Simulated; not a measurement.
# Mo2Se4, PBEsol: a self-consistent calculation at fixed positions

Program: an electronic-structure code (development build), plane waves with its own PAW datasets. The cell is a known structure type with other elements put in, then strained and with its atoms displaced. It was generated, and needn't be a real material.

## Input

Lengths are in Å, energies in eV and positions fractional. Keys for the starting density, mixing and convergence are left out.

```yaml
crystal:
  lattice:
    - [6.403149, -0.012148, -0.003653]
    - [-0.012148, 6.434794, -0.025568]
    - [-0.00212, -0.014841, 3.714384]
  atoms:
    - { symbol: Mo, position: [0.014949, 0.026047, 0.015914] }
    - { symbol: Mo, position: [0.525854, 0.510939, 0.510823] }
    - { symbol: Se, position: [0.309758, 0.29665, 0.010395] }
    - { symbol: Se, position: [0.206907, 0.817748, 0.516863] }
    - { symbol: Se, position: [0.70273, 0.687113, 0.983287] }
    - { symbol: Se, position: [0.785311, 0.184462, 0.497141] }
kpoints:
  mp_grid: { grid: [3, 3, 5], shift: [0.5, 0.5, 0.5] }
magnetization:
  spin_polarized: false
scf:
  occupations: { method: methfessel_paxton, width: 0.2693 }
  lower_state_search: "off"
hamiltonian:
  pseudopotentials: { kind: paw }
  xc: pbesol
basis:
  ecutwfc: 420
```

## Result

- Free energy: -31491.7080 eV per cell, -5248.6180 eV per atom (its zero depends on the PAW datasets)
- Energy extrapolated to zero smearing: -31491.7088 eV per cell
- Valence electrons: 92
- k-points at the start of the run: 23
- Spin: not polarised

Electrons near each atom are the smooth valence density's integral over a sphere (radii in Å: Mo 1.40, Se 1.40). The spheres may overlap, only waves up to 11 Å⁻¹ are summed, and the values aren't ionic charges.

| Atom | Electrons |
|---|---|
| Mo 1 | 12.45 |
| Mo 2 | 12.50 |
| Se 3 | 14.95 |
| Se 4 | 14.94 |
| Se 5 | 15.09 |
| Se 6 | 15.01 |

Long-wave Fourier components of the smooth valence density, as its integral over the cell times exp(-iG·r), in electrons:

| h k l | d, Å | Re | Im |
|---|---|---|---|
| 0 1 0 | 6.435 | 1.88 | -1.74 |
| 1 0 0 | 6.403 | -2.37 | 1.33 |
| 1 -1 0 | 4.547 | 26.3 | -3.30 |
| 1 1 0 | 4.530 | 25.7 | -4.89 |
| 0 0 1 | 3.714 | -0.08 | 1.27 |
| 0 1 -1 | 3.228 | 2.65 | -1.00 |
| 0 2 0 | 3.217 | -16.7 | -5.35 |
| 1 0 -1 | 3.215 | 3.81 | -0.88 |
| 1 0 1 | 3.211 | 2.52 | -3.26 |
| 0 1 1 | 3.206 | -3.89 | -3.41 |
| 2 0 0 | 3.202 | -21.7 | -3.81 |
| 1 -1 1 | 2.884 | 38.4 | -0.70 |
| 1 1 -1 | 2.881 | -38.3 | -1.14 |
| 1 -2 0 | 2.879 | -26.1 | 2.15 |

This state isn't known to be the ground state.
